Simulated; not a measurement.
# I2S2Eu2, PBE with spin-orbit coupling: a self-consistent calculation at fixed positions

Program: an electronic-structure code (development build), plane waves with its own PAW datasets. The cell is a known structure type with other elements put in, at an estimated volume. It was generated, and needn't be a real material.

## Input

Lengths are in Å, energies in eV and positions fractional. Keys for the starting density, mixing and convergence are left out.

```yaml
crystal:
  lattice:
    - [4.555865, 0.0, 0.0]
    - [0.0, 4.555865, 0.0]
    - [0.0, 0.0, 8.08921]
  atoms:
    - { symbol: I, position: [0.75, 0.25, 0.0] }
    - { symbol: I, position: [0.25, 0.75, 0.0] }
    - { symbol: S, position: [0.25, 0.25, 0.6487] }
    - { symbol: S, position: [0.75, 0.75, 0.3513] }
    - { symbol: Eu, position: [0.25, 0.25, 0.2296], spin: 7, spin_axis: [0.0, 0.0, 1.0] }
    - { symbol: Eu, position: [0.75, 0.75, 0.7704], spin: 7, spin_axis: [0.0, 0.0, 1.0] }
kpoints:
  mp_grid: { grid: [4, 4, 3], shift: [0.0, 0.0, 0.5] }
magnetization:
  noncollinear: true
  spin_orbit: true
scf:
  occupations: { method: fermi_dirac }
hamiltonian:
  pseudopotentials: { kind: paw_fr }
  xc: pbe
basis:
  ecutwfc: 420
```

## Result

- Free energy: -34391.9271 eV per cell, -5731.9878 eV per atom (its zero depends on the PAW datasets)
- Energy extrapolated to zero smearing: -34391.7768 eV per cell
- Valence electrons: 80
- k-points at the start of the run: 12
- Spin: spinor wavefunctions
- Total spin moment of the cell: about (0.0, 0.0, 12.4) μB

Electrons near each atom are the smooth valence density's integral over a sphere (radii in Å: I 1.40, S 1.32, Eu 1.40). The spheres may overlap, only waves up to 11 Å⁻¹ are summed, and the values aren't ionic charges. The spin moments are the program's own, under a smooth weight round each atom that overlaps its neighbours', so an atom can show some of a neighbour's spin and they needn't add up to the total.

| Atom | Electrons | Spin moment (x, y, z), μB |
|---|---|---|
| I 1 | 15.35 | 0.00, 0.00, -0.07 |
| I 2 | 15.35 | 0.00, 0.00, -0.07 |
| S 3 | 5.09 | 0.00, 0.00, -0.19 |
| S 4 | 5.09 | 0.00, 0.00, -0.19 |
| Eu 5 | 14.78 | 0.00, 0.00, 6.17 |
| Eu 6 | 14.78 | 0.00, 0.00, 6.17 |

Long-wave Fourier components of the smooth valence density, as its integral over the cell times exp(-iG·r), in electrons:

| h k l | d, Å | Re | Im |
|---|---|---|---|
| 0 0 1 | 8.089 | 28.6 | 0.00 |
| 0 0 2 | 4.045 | -0.40 | 0.00 |
| 0 1 1 | 3.970 | -17.2 | 0.00 |
| 0 1 -1 | 3.970 | 17.2 | 0.00 |
| 1 0 1 | 3.970 | -17.2 | 0.00 |
| 1 0 -1 | 3.970 | 17.2 | 0.00 |
| 1 1 0 | 3.221 | -4.88 | 0.00 |
| 1 -1 0 | 3.221 | 4.88 | 0.00 |
| 0 1 2 | 3.025 | -10.2 | 0.00 |
| 0 1 -2 | 3.025 | 10.2 | 0.00 |
| 1 0 2 | 3.025 | -10.2 | 0.00 |
| 1 0 -2 | 3.025 | 10.2 | 0.00 |
| 1 1 1 | 2.993 | 20.8 | 0.00 |
| 1 1 -1 | 2.993 | 20.8 | 0.00 |

This state isn't known to be the ground state.
